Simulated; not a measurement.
# Ni6Mo2, a composed functional: a self-consistent calculation at fixed positions

Program: an electronic-structure code (development build), plane waves with its own PAW datasets. The cell is a crystal's, with a point defect. It was generated, and needn't be a real material.

## Input

Lengths are in Å, energies in eV and positions fractional. Keys for the starting density, mixing and convergence are left out.

```yaml
crystal:
  lattice:
    - [2.563719, 4.556343, -0.078207]
    - [-2.507008, 4.523601, -0.155377]
    - [0.061526, -0.107522, 4.164544]
  atoms:
    - { symbol: Ni, position: [0.356532, 0.296932, 0.246175] }
    - { symbol: Mo, position: [0.665173, 0.669043, 0.749462] }
    - { symbol: Ni, position: [0.824657, 0.81607, 0.261545] }
    - { symbol: Ni, position: [0.196008, 0.649732, 0.82838] }
    - { symbol: Ni, position: [0.338951, 0.824957, 0.266677] }
    - { symbol: Ni, position: [0.153942, 0.180368, 0.718546] }
    - { symbol: Ni, position: [0.833009, 0.346006, 0.230565] }
    - { symbol: Mo, position: [0.655311, 0.164305, 0.703955] }
kpoints:
  mp_grid: { grid: [4, 4, 4], shift: [0.0, 0.5, 0.5] }
magnetization:
  spin_polarized: false
scf:
  occupations: { method: methfessel_paxton, width: 0.0246 }
  lower_state_search: "off"
hamiltonian:
  pseudopotentials: { kind: paw }
  xc:
    exchange: { pbe: { weight: 1.0, kappa: 0.726, mu: 0.2041 } }
    correlation: pbe
basis:
  ecutwfc: 420
```

## Result

- Free energy: -44883.8018 eV per cell, -5610.4752 eV per atom (its zero depends on the PAW datasets)
- Energy extrapolated to zero smearing: -44883.8019 eV per cell
- Valence electrons: 136
- k-points at the start of the run: 32
- Spin: not polarised

Electrons near each atom are the smooth valence density's integral over a sphere (radii in Å: Ni 1.38, Mo 1.40). The spheres may overlap, only waves up to 11 Å⁻¹ are summed, and the values aren't ionic charges.

| Atom | Electrons |
|---|---|
| Ni 1 | 18.02 |
| Mo 2 | 13.08 |
| Ni 3 | 18.12 |
| Ni 4 | 17.99 |
| Ni 5 | 17.95 |
| Ni 6 | 18.03 |
| Ni 7 | 18.04 |
| Mo 8 | 13.04 |

Long-wave Fourier components of the smooth valence density, as the integral over the cell of the density times exp(-iG·r), in electrons:

| h k l | d, Å | Re | Im |
|---|---|---|---|
| 1 1 0 | 4.535 | -3.97 | -2.76 |
| 1 0 0 | 4.451 | -0.23 | -8.04 |
| 0 1 0 | 4.399 | -2.34 | -0.97 |
| 0 0 1 | 4.159 | 0.86 | -13.0 |
| 1 1 -1 | 3.147 | 5.12 | 2.04 |
| 0 1 -1 | 3.103 | -10.6 | 7.17 |
| 1 0 1 | 3.041 | 14.1 | 2.02 |
| 1 0 -1 | 3.037 | -8.40 | -10.5 |
| 1 1 1 | 2.989 | 3.98 | 7.69 |
| 0 1 1 | 2.947 | -5.71 | 4.19 |
| 2 1 0 | 2.613 | -0.07 | -9.53 |
| 1 2 0 | 2.581 | -12.3 | 4.65 |
| 1 -1 0 | 2.534 | -0.43 | 0.30 |
| 2 2 0 | 2.268 | -34.7 | -11.7 |

This state isn't known to be the ground state. Spin polarisation was switched off, and a magnetic state may lie much lower.
